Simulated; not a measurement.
# Li4Co2Sn2S8, r2SCAN: a self-consistent calculation at fixed positions

Program: an electronic-structure code (development build), plane waves with its own PAW datasets. The cell is a slab in vacuum. It was generated, and needn't be a real material.

## Input

Lengths are in Å, energies in eV and positions fractional. Keys for the starting density, mixing and convergence are left out.

```yaml
crystal:
  lattice:
    - [9.355586, 0.0, 0.0]
    - [-4.446169, 9.37347, 0.0]
    - [0.0, 0.0, 20.82168471]
  atoms:
    - { symbol: Li, position: [0.512046, 0.222204, 0.59177175] }
    - { symbol: Li, position: [0.953555, 0.888561, 0.47130862] }
    - { symbol: Li, position: [0.733733, 0.138934, 0.45308125] }
    - { symbol: Li, position: [0.529321, 0.590615, 0.51657855] }
    - { symbol: Co, position: [0.351174, 0.192539, 0.41366242] }
    - { symbol: Co, position: [0.931529, 0.515991, 0.53766893] }
    - { symbol: Sn, position: [0.345871, 0.851998, 0.48843741] }
    - { symbol: Sn, position: [0.097977, 0.248931, 0.55770306] }
    - { symbol: S, position: [0.586483, 0.041403, 0.52917719] }
    - { symbol: S, position: [0.775896, 0.62684, 0.46804256] }
    - { symbol: S, position: [0.226725, 0.936416, 0.40822825] }
    - { symbol: S, position: [0.962516, 0.337851, 0.48382071] }
    - { symbol: S, position: [0.16652, 0.741807, 0.57076096] }
    - { symbol: S, position: [0.380858, 0.300812, 0.52162988] }
    - { symbol: S, position: [0.417725, 0.671455, 0.44381626] }
    - { symbol: S, position: [0.964639, 0.005102, 0.56547273] }
kpoints:
  mp_grid: { grid: [2, 2, 1], shift: [0.0, 0.0, 0.0] }
magnetization:
  spin_polarized: false
scf:
  occupations: { method: fermi_dirac, width: 0.0899 }
  lower_state_search: "off"
hamiltonian:
  pseudopotentials: { kind: paw }
  xc: r2scan
efield:
  axis: 3
  dipole_correction: true
basis:
  ecutwfc: 500
```

## Result

- Free energy: -30406.4855 eV per cell, -1900.4053 eV per atom (its zero depends on the PAW datasets)
- Energy extrapolated to zero smearing: -30406.2840 eV per cell
- Valence electrons: 122
- k-points at the start of the run: 4
- Spin: not polarised

Electrons near each atom are the smooth valence density's integral over a sphere (radii in Å: Li 1.40, Co 1.39, Sn 1.40, S 1.32). The spheres may overlap, only waves up to 11 Å⁻¹ are summed, and the values aren't ionic charges.

| Atom | Electrons |
|---|---|
| Li 1 | 2.52 |
| Li 2 | 2.62 |
| Li 3 | 2.95 |
| Li 4 | 2.80 |
| Co 5 | 15.93 |
| Co 6 | 16.02 |
| Sn 7 | 12.40 |
| Sn 8 | 12.26 |
| S 9 | 5.35 |
| S 10 | 5.07 |
| S 11 | 5.29 |
| S 12 | 5.33 |
| S 13 | 5.24 |
| S 14 | 5.26 |
| S 15 | 5.23 |
| S 16 | 5.29 |

Long-wave Fourier components of the smooth valence density, as its integral over the cell times exp(-iG·r), in electrons:

| h k l | d, Å | Re | Im |
|---|---|---|---|
| 0 0 1 | 20.822 | -113 | -0.66 |
| 0 0 2 | 10.411 | 89.7 | -0.24 |
| 0 1 0 | 9.373 | 4.01 | -12.1 |
| 0 1 1 | 8.547 | -2.28 | 4.25 |
| 0 1 -1 | 8.547 | -2.17 | 15.8 |
| 1 0 0 | 8.453 | 7.06 | -26.0 |
| 1 -1 0 | 8.288 | -10.6 | -15.5 |
| 1 0 1 | 7.832 | -14.0 | 35.4 |
| 1 0 -1 | 7.832 | -0.29 | 9.37 |
| 1 -1 1 | 7.700 | 3.14 | 9.10 |
| 1 -1 -1 | 7.700 | 19.5 | 16.7 |
| 0 1 2 | 6.966 | -2.92 | 5.76 |
| 0 1 -2 | 6.966 | -1.62 | -14.4 |
| 0 0 3 | 6.941 | -58.3 | 3.41 |

This state isn't known to be the ground state.
